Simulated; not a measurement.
# KAg2PS4, a composed functional: a self-consistent calculation at fixed positions

Program: an electronic-structure code (development build), plane waves with its own PAW datasets. The cell is strained, with displaced atoms. It was generated, and needn't be a real material.

## Input

Lengths are in Å, energies in eV and positions fractional. Keys for the starting density, mixing and convergence are left out.

```yaml
crystal:
  lattice:
    - [-3.123108, 3.503007, 3.995122]
    - [3.348821, -3.174236, 3.911267]
    - [3.1369, 3.188029, -3.727611]
  atoms:
    - { symbol: K, position: [0.515475, 0.504218, 0.027698] }
    - { symbol: Ag, position: [0.722104, 0.23438, 0.483377] }
    - { symbol: Ag, position: [0.247442, 0.710091, 0.485401] }
    - { symbol: P, position: [0.99557, 0.00225, 0.968779] }
    - { symbol: S, position: [0.337901, 0.328409, 0.389408] }
    - { symbol: S, position: [0.660152, 0.004047, 0.029726] }
    - { symbol: S, position: [0.955357, 0.974635, 0.640281] }
    - { symbol: S, position: [0.045071, 0.706556, 0.009388] }
kpoints:
  mp_grid: { grid: [2, 2, 2], shift: [0, 0, 0] }
magnetization:
  spin_polarized: false
scf:
  occupations: { method: fermi_dirac, width: 0.112 }
hamiltonian:
  pseudopotentials: { kind: paw }
  xc:
    exchange: pbe
    correlation: pbe
    exx: { coeff: 0.246, omega: 0.297 }
basis:
  ecutwfc: 420
```

## Result

The hybrid ran on the mesh above. Its free energy and density were then corrected to a 4×4×4 mesh, by adding the change that a PBE run showed between the two meshes.

- Free energy: -21094.4571 eV per cell, -2636.8071 eV per atom (its zero depends on the PAW datasets)
- Valence electrons: 76
- k-points at the start of the run: 8
- Spin: not polarised

Electrons near each atom are the smooth valence density's integral over a sphere (radii in Å: K 1.40, Ag 1.40, P 1.39, S 1.32). The spheres may overlap, only waves up to 11 Å⁻¹ are summed, and the values aren't ionic charges.

| Atom | Electrons |
|---|---|
| K 1 | 7.87 |
| Ag 2 | 18.22 |
| Ag 3 | 18.06 |
| P 4 | 5.83 |
| S 5 | 5.45 |
| S 6 | 5.48 |
| S 7 | 5.86 |
| S 8 | 5.61 |

Long-wave Fourier components of the smooth valence density, as the integral over the cell of the density times exp(-iG·r), in electrons:

| h k l | d, Å | Re | Im |
|---|---|---|---|
| 1 0 0 | 5.309 | -2.34 | 0.48 |
| 0 1 0 | 5.148 | -0.49 | 0.70 |
| 0 1 -1 | 4.900 | 3.86 | 1.31 |
| 1 0 -1 | 4.870 | 2.36 | -1.41 |
| 0 0 1 | 4.650 | -19.2 | -4.15 |
| 1 -1 0 | 4.647 | -17.4 | 2.30 |
| 1 1 -1 | 3.939 | -24.6 | -5.89 |
| 1 -1 1 | 3.337 | 26.4 | 0.23 |
| 1 -1 -1 | 3.239 | 26.0 | -5.45 |
| 1 1 0 | 3.161 | 32.1 | 15.5 |
| 2 0 -1 | 3.029 | 32.6 | -7.23 |
| 0 2 -1 | 2.981 | 29.7 | 0.26 |
| 1 0 1 | 2.872 | -2.14 | 7.52 |
| 1 1 -2 | 2.871 | 28.6 | 9.68 |

This state isn't known to be the ground state.
